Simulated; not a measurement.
# Ni5Tb, PBE: a self-consistent calculation at fixed positions

Program: an electronic-structure code (development build), plane waves with its own PAW datasets. The cell is a known structure type with other elements put in, then strained and with its atoms displaced. It was generated, and needn't be a real material.

## Input

Lengths are in Å, energies in eV and positions fractional. Keys for the starting density, mixing and convergence are left out.

```yaml
crystal:
  lattice:
    - [4.966138, 0.010274, -0.019966]
    - [-2.474172, 4.281173, -0.012987]
    - [-0.016353, -0.021724, 4.086094]
  atoms:
    - { symbol: Ni, position: [0.484211, 0.009539, 0.441174] }
    - { symbol: Ni, position: [0.487564, 0.431334, 0.474855] }
    - { symbol: Ni, position: [0.986993, 0.485637, 0.507678] }
    - { symbol: Tb, position: [0.996011, 0.988645, 0.06019] }
    - { symbol: Ni, position: [0.337861, 0.668953, 0.026408] }
    - { symbol: Ni, position: [0.677508, 0.339438, 0.031315] }
kpoints:
  mp_grid: { grid: [4, 4, 5], shift: [0.5, 0.0, 0.0] }
magnetization:
  spin_polarized: false
scf:
  occupations: { method: fermi_dirac }
  lower_state_search: "off"
hamiltonian:
  pseudopotentials: { kind: paw }
  xc: pbe
basis:
  ecutwfc: 420
```

## Result

- Free energy: -39137.4329 eV per cell, -6522.9055 eV per atom (its zero depends on the PAW datasets)
- Energy extrapolated to zero smearing: -39136.8808 eV per cell
- Valence electrons: 109
- k-points at the start of the run: 40
- Spin: not polarised

Electrons near each atom are the smooth valence density's integral over a sphere (radii in Å: Ni 1.38, Tb 1.40). The spheres may overlap, only waves up to 11 Å⁻¹ are summed, and the values aren't ionic charges.

| Atom | Electrons |
|---|---|
| Ni 1 | 18.07 |
| Ni 2 | 18.01 |
| Ni 3 | 17.78 |
| Tb 4 | 16.85 |
| Ni 5 | 17.66 |
| Ni 6 | 17.92 |

Long-wave Fourier components of the smooth valence density, as its integral over the cell times exp(-iG·r), in electrons:

| h k l | d, Å | Re | Im |
|---|---|---|---|
| 1 0 0 | 4.305 | -16.0 | -0.41 |
| 1 -1 0 | 4.289 | -17.6 | -8.05 |
| 0 1 0 | 4.286 | -15.5 | -7.39 |
| 0 0 1 | 4.086 | -1.40 | -18.0 |
| 1 0 -1 | 2.982 | 10.4 | -3.74 |
| 0 1 -1 | 2.973 | 11.3 | 14.1 |
| 1 -1 -1 | 2.961 | 12.7 | 5.97 |
| 1 -1 1 | 2.956 | 8.60 | 6.80 |
| 1 0 1 | 2.946 | 10.1 | 7.72 |
| 0 1 1 | 2.942 | 8.93 | 3.42 |
| 2 -1 0 | 2.483 | 22.0 | 3.66 |
| 1 1 0 | 2.481 | 20.5 | 2.51 |
| 1 -2 0 | 2.472 | 25.7 | 3.74 |
| 2 0 0 | 2.152 | 29.3 | 7.26 |

This state isn't known to be the ground state.
